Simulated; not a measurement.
# In2C2F2, r2SCAN: a self-consistent calculation at fixed positions

Program: an electronic-structure code (development build), plane waves with its own PAW datasets. The cell is a known structure type with other elements put in, then strained and with its atoms displaced. It was generated, and needn't be a real material.

## Input

Lengths are in Å, energies in eV and positions fractional. Keys for the starting density, mixing and convergence are left out.

```yaml
crystal:
  lattice:
    - [3.686751, -0.026625, 0.012902]
    - [-0.026625, 3.737033, 0.009411]
    - [0.022072, 0.0161, 6.432979]
  atoms:
    - { symbol: In, position: [0.255389, 0.273309, 0.1644] }
    - { symbol: In, position: [0.731366, 0.752096, 0.823889] }
    - { symbol: C, position: [0.251644, 0.224537, 0.648449] }
    - { symbol: C, position: [0.746098, 0.762261, 0.341518] }
    - { symbol: F, position: [0.748101, 0.266946, 0.979713] }
    - { symbol: F, position: [0.24567, 0.761454, 0.992554] }
kpoints:
  mp_grid: { grid: [5, 5, 3], shift: [0.0, 0.0, 0.5] }
magnetization:
  spin_polarized: false
scf:
  occupations: { method: fermi_dirac }
  lower_state_search: "off"
hamiltonian:
  pseudopotentials: { kind: paw }
  xc: r2scan
basis:
  ecutwfc: 500
```

## Result

- Free energy: -13334.4934 eV per cell, -2222.4156 eV per atom (its zero depends on the PAW datasets)
- Energy extrapolated to zero smearing: -13334.4248 eV per cell
- Valence electrons: 48
- k-points at the start of the run: 38
- Spin: not polarised

Electrons near each atom are the smooth valence density's integral over a sphere (radii in Å: In 1.40, C 1.06, F 0.96). The spheres may overlap, only waves up to 11 Å⁻¹ are summed, and the values aren't ionic charges.

| Atom | Electrons |
|---|---|
| In 1 | 11.38 |
| In 2 | 11.47 |
| C 3 | 3.06 |
| C 4 | 3.06 |
| F 5 | 6.85 |
| F 6 | 6.85 |

Long-wave Fourier components of the smooth valence density, as its integral over the cell times exp(-iG·r), in electrons:

| h k l | d, Å | Re | Im |
|---|---|---|---|
| 0 0 1 | 6.433 | 19.6 | 1.40 |
| 0 1 0 | 3.737 | -0.71 | 0.14 |
| 1 0 0 | 3.686 | -1.32 | -0.06 |
| 0 1 1 | 3.238 | -10.6 | 0.90 |
| 0 1 -1 | 3.224 | 8.49 | -1.51 |
| 0 0 2 | 3.216 | 0.67 | 1.17 |
| 1 0 1 | 3.208 | -10.8 | -1.02 |
| 1 0 -1 | 3.189 | 9.91 | 0.12 |
| 1 -1 0 | 2.643 | 6.78 | 0.41 |
| 1 1 0 | 2.606 | -6.51 | -0.36 |
| 1 -1 1 | 2.446 | -5.08 | -0.95 |
| 0 1 2 | 2.444 | -12.5 | -0.20 |
| 1 -1 -1 | 2.444 | -5.71 | 0.43 |
| 1 0 2 | 2.432 | -13.4 | -1.46 |

This state isn't known to be the ground state.
